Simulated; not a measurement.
# SrO2Fe, r2SCANh: a self-consistent calculation at fixed positions

Program: an electronic-structure code (development build), plane waves with its own PAW datasets. The cell is a crystal's, with a point defect. It was generated, and needn't be a real material.

## Input

Lengths are in Å, energies in eV and positions fractional. Keys for the starting density, mixing and convergence are left out.

```yaml
crystal:
  lattice:
    - [3.890972, -0.032723, -0.031904]
    - [-0.032723, 4.014649, -0.027074]
    - [-0.027777, -0.023572, 3.39559]
  atoms:
    - { symbol: Sr, position: [0.497224, 0.502621, 0.521144], spin: 0.0 }
    - { symbol: O, position: [0.003281, 0.016357, 0.983475], spin: 0.0 }
    - { symbol: Fe, position: [0.474445, 0.983229, 0.030844], spin: 4.0 }
    - { symbol: O, position: [0.970483, 0.473322, 0.99109], spin: 0.0 }
kpoints:
  mp_grid: { grid: [3, 3, 3], shift: [0, 0, 0] }
magnetization:
  spin_polarized: true
scf:
  occupations: { method: gaussian, width: 0.0589 }
hamiltonian:
  pseudopotentials: { kind: paw }
  xc: r2scanh
basis:
  ecutwfc: 500
```

## Result

The hybrid ran on the mesh above. Its free energy and density were then corrected to a 5×5×5 mesh, by adding the change that an r2SCAN run showed between the two meshes.

- Free energy: -9172.8475 eV per cell, -2293.2119 eV per atom (its zero depends on the PAW datasets)
- Valence electrons: 38
- k-points at the start of the run: 14
- Spin: collinear
- Total spin moment of the cell: about 2.8 μB

Electrons near each atom are the smooth valence density's integral over a sphere (radii in Å: Sr 1.40, O 0.95, Fe 1.40). The spheres may overlap, only waves up to 11 Å⁻¹ are summed, and the values aren't ionic charges. The spin moments are the program's own, from other spheres that don't overlap.

| Atom | Electrons | Spin moment, μB |
|---|---|---|
| Sr 1 | 8.37 | -0.06 |
| O 2 | 5.60 | 0.29 |
| Fe 3 | 15.90 | 2.45 |
| O 4 | 5.55 | 0.45 |

Long-wave Fourier components of the smooth valence density, as the integral over the cell of the density times exp(-iG·r), in electrons:

| h k l | d, Å | Re | Im |
|---|---|---|---|
| 0 1 0 | 4.014 | 6.71 | 0.13 |
| 1 0 0 | 3.890 | -8.71 | -1.36 |
| 0 0 1 | 3.395 | 16.1 | -0.85 |
| 1 -1 0 | 2.817 | -6.83 | -0.27 |
| 1 1 0 | 2.770 | -6.20 | -4.87 |
| 0 1 -1 | 2.610 | 13.7 | 2.30 |
| 1 0 -1 | 2.579 | 1.81 | -3.02 |
| 0 1 1 | 2.575 | 14.0 | -2.28 |
| 1 0 1 | 2.537 | 0.99 | 1.17 |
| 1 -1 -1 | 2.170 | -11.6 | -2.69 |
| 1 1 -1 | 2.169 | -10.9 | -6.12 |
| 1 -1 1 | 2.166 | -11.8 | 1.85 |
| 1 1 1 | 2.124 | -11.3 | -1.64 |
| 0 2 0 | 2.007 | 16.6 | 2.09 |

This state isn't known to be the ground state. The atoms' spin moments are those before the correction to the finer mesh. A hybrid can settle in a wrong state on a partly filled d or f shell, so these values are doubtful.
